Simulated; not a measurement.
# Fe6As3, r2SCAN +U: a self-consistent calculation at fixed positions

Program: an electronic-structure code (development build), plane waves with its own PAW datasets. The cell is a known structure type with other elements put in, then strained and with its atoms displaced. It was generated, and needn't be a real material.

## Input

Lengths are in Å, energies in eV and positions fractional. Keys for the starting density, mixing and convergence are left out.

```yaml
crystal:
  lattice:
    - [2.959285, 5.181247, 0.049552]
    - [-3.066261, 5.24301, 0.074158]
    - [-0.01439, 0.04177, 3.418204]
  atoms:
    - { symbol: Fe, position: [0.212063, 0.751132, 0.01467], spin: 4.0 }
    - { symbol: Fe, position: [0.748924, 0.955145, 0.027375], spin: 4.0 }
    - { symbol: Fe, position: [0.006881, 0.262946, 0.040481], spin: 4.0 }
    - { symbol: Fe, position: [0.636182, 0.41796, 0.430642], spin: 4.0 }
    - { symbol: Fe, position: [0.414185, 0.97421, 0.436115], spin: 4.0 }
    - { symbol: Fe, position: [0.916813, 0.625937, 0.509705], spin: 4.0 }
    - { symbol: As, position: [0.307816, 0.322232, 0.022669] }
    - { symbol: As, position: [0.675108, 0.646408, 0.025312] }
    - { symbol: As, position: [0.023418, 0.957902, 0.458636] }
kpoints:
  mp_grid: { grid: [4, 4, 5], shift: [0.0, 0.0, 0.0] }
magnetization:
  spin_polarized: true
  magnetic_field: 49.81
scf:
  occupations: { method: gaussian, width: 0.083 }
  lower_state_search: full
hamiltonian:
  pseudopotentials: { kind: paw }
  xc: r2scan
  hubbard:
    projectors: all-electron-ortho-atomic
    sites: [{ species: Fe, l: d, u_eff: 3.09 }]
basis:
  ecutwfc: 500
```

## Result

- Free energy: -41490.9431 eV per cell, -4610.1048 eV per atom (its zero depends on the PAW datasets)
- Energy extrapolated to zero smearing: -41490.9367 eV per cell
- Valence electrons: 141
- k-points at the start of the run: 42
- Spin: collinear
- Total spin moment of the cell: about 10.6 μB

Electrons near each atom are the smooth valence density's integral over a sphere (radii in Å: Fe 1.40, As 1.40). The spheres may overlap, only waves up to 11 Å⁻¹ are summed, and the values aren't ionic charges. The spin moments are the program's own, from other spheres that don't overlap.

| Atom | Electrons | Spin moment, μB |
|---|---|---|
| Fe 1 | 16.77 | -1.98 |
| Fe 2 | 16.55 | 2.42 |
| Fe 3 | 16.78 | 2.23 |
| Fe 4 | 16.10 | 2.54 |
| Fe 5 | 16.05 | 2.68 |
| Fe 6 | 16.44 | 2.48 |
| As 7 | 14.92 | -0.02 |
| As 8 | 15.73 | -0.06 |
| As 9 | 15.55 | 0.00 |

Long-wave Fourier components of the smooth valence density, as its integral over the cell times exp(-iG·r), in electrons:

| h k l | d, Å | Re | Im |
|---|---|---|---|
| 0 1 0 | 5.262 | 3.23 | 11.5 |
| 1 1 0 | 5.210 | -4.79 | -8.03 |
| 1 0 0 | 5.170 | 10.6 | 7.78 |
| 0 0 1 | 3.417 | 12.7 | -21.8 |
| 1 2 0 | 3.036 | -4.33 | 11.5 |
| 1 -1 0 | 3.012 | 9.52 | -11.8 |
| 2 1 0 | 2.983 | 10.3 | -2.65 |
| 0 1 1 | 2.891 | -5.71 | -7.95 |
| 1 1 1 | 2.889 | -10.3 | 3.93 |
| 1 0 1 | 2.858 | 3.51 | -4.22 |
| 1 0 -1 | 2.844 | 0.49 | -10.4 |
| 0 1 -1 | 2.841 | -0.24 | -1.46 |
| 1 1 -1 | 2.827 | 0.70 | 9.37 |
| 0 2 0 | 2.631 | 2.97 | 12.5 |

A later search on this cell and these settings reached a state 22 meV per atom lower, so the state above isn't the ground state.
